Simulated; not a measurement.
# C8Sc6Zr2, r2SCAN: a self-consistent calculation at fixed positions

Program: an electronic-structure code (development build), plane waves with its own PAW datasets. The cell is a known structure type with other elements put in, at an estimated volume. It was generated, and needn't be a real material.

## Input

Lengths are in Å, energies in eV and positions fractional. Keys for the starting density, mixing and convergence are left out.

```yaml
crystal:
  lattice:
    - [5.614562, 0.0, 0.0]
    - [2.807281, -6.136854, 0.0]
    - [1.486201, 0.0, -5.414078]
  atoms:
    - { symbol: C, position: [0.2901, 0.2582, 0.9187] }
    - { symbol: C, position: [0.4517, 0.2582, 0.0813] }
    - { symbol: C, position: [0.7099, 0.7418, 0.0813] }
    - { symbol: C, position: [0.5483, 0.7418, 0.9187] }
    - { symbol: C, position: [0.0466, 0.7438, 0.4184] }
    - { symbol: C, position: [0.2096, 0.7438, 0.5816] }
    - { symbol: C, position: [0.9534, 0.2562, 0.5816] }
    - { symbol: C, position: [0.7904, 0.2562, 0.4184] }
    - { symbol: Sc, position: [0.18953, 0.62094, 0.0] }
    - { symbol: Sc, position: [0.81047, 0.37906, 0.0] }
    - { symbol: Sc, position: [0.30846, 0.38308, 0.5] }
    - { symbol: Sc, position: [0.69154, 0.61692, 0.5] }
    - { symbol: Sc, position: [0.761, 0.0, 0.7621] }
    - { symbol: Sc, position: [0.239, 0.0, 0.2379] }
    - { symbol: Zr, position: [0.27099, 0.0, 0.72876] }
    - { symbol: Zr, position: [0.72901, 0.0, 0.27124] }
kpoints:
  mp_grid: { grid: [4, 3, 4], shift: [0.5, 0.5, 0.0] }
magnetization:
  spin_polarized: false
scf:
  occupations: { method: fermi_dirac, width: 0.0257 }
  lower_state_search: "off"
hamiltonian:
  pseudopotentials: { kind: paw }
  xc: r2scan
basis:
  ecutwfc: 500
```

## Result

- Free energy: -23252.4630 eV per cell, -1453.2789 eV per atom (its zero depends on the PAW datasets)
- Energy extrapolated to zero smearing: -23252.4552 eV per cell
- Valence electrons: 122
- k-points at the start of the run: 24
- Spin: not polarised

Electrons near each atom are the smooth valence density's integral over a sphere (radii in Å: C 1.06, Sc 1.40, Zr 1.40). The spheres may overlap, only waves up to 11 Å⁻¹ are summed, and the values aren't ionic charges.

| Atom | Electrons |
|---|---|
| C 1 | 4.20 |
| C 2 | 4.20 |
| C 3 | 4.20 |
| C 4 | 4.20 |
| C 5 | 4.19 |
| C 6 | 4.19 |
| C 7 | 4.19 |
| C 8 | 4.19 |
| Sc 9 | 9.87 |
| Sc 10 | 9.87 |
| Sc 11 | 9.91 |
| Sc 12 | 9.91 |
| Sc 13 | 10.04 |
| Sc 14 | 10.04 |
| Zr 15 | 10.81 |
| Zr 16 | 10.81 |

Long-wave Fourier components of the smooth valence density, as its integral over the cell times exp(-iG·r), in electrons:

| h k l | d, Å | Re | Im |
|---|---|---|---|
| 0 1 0 | 6.137 | 10.0 | 0.00 |
| 0 0 1 | 5.414 | -1.14 | 0.00 |
| 1 0 0 | 4.954 | -0.94 | 0.00 |
| 1 1 0 | 4.954 | -0.94 | 0.00 |
| 1 0 1 | 4.196 | 3.53 | 0.00 |
| 1 1 1 | 4.196 | 3.54 | 0.00 |
| 0 1 1 | 4.060 | -0.79 | 0.00 |
| 0 1 -1 | 4.060 | -0.79 | 0.00 |
| 1 0 -1 | 3.280 | -3.39 | 0.00 |
| 1 1 -1 | 3.280 | -3.39 | 0.00 |
| 1 2 0 | 3.264 | -0.87 | 0.00 |
| 1 -1 0 | 3.264 | -0.87 | 0.00 |
| 0 2 0 | 3.068 | 7.75 | 0.00 |
| 1 2 1 | 3.016 | -16.1 | 0.00 |

This state isn't known to be the ground state.
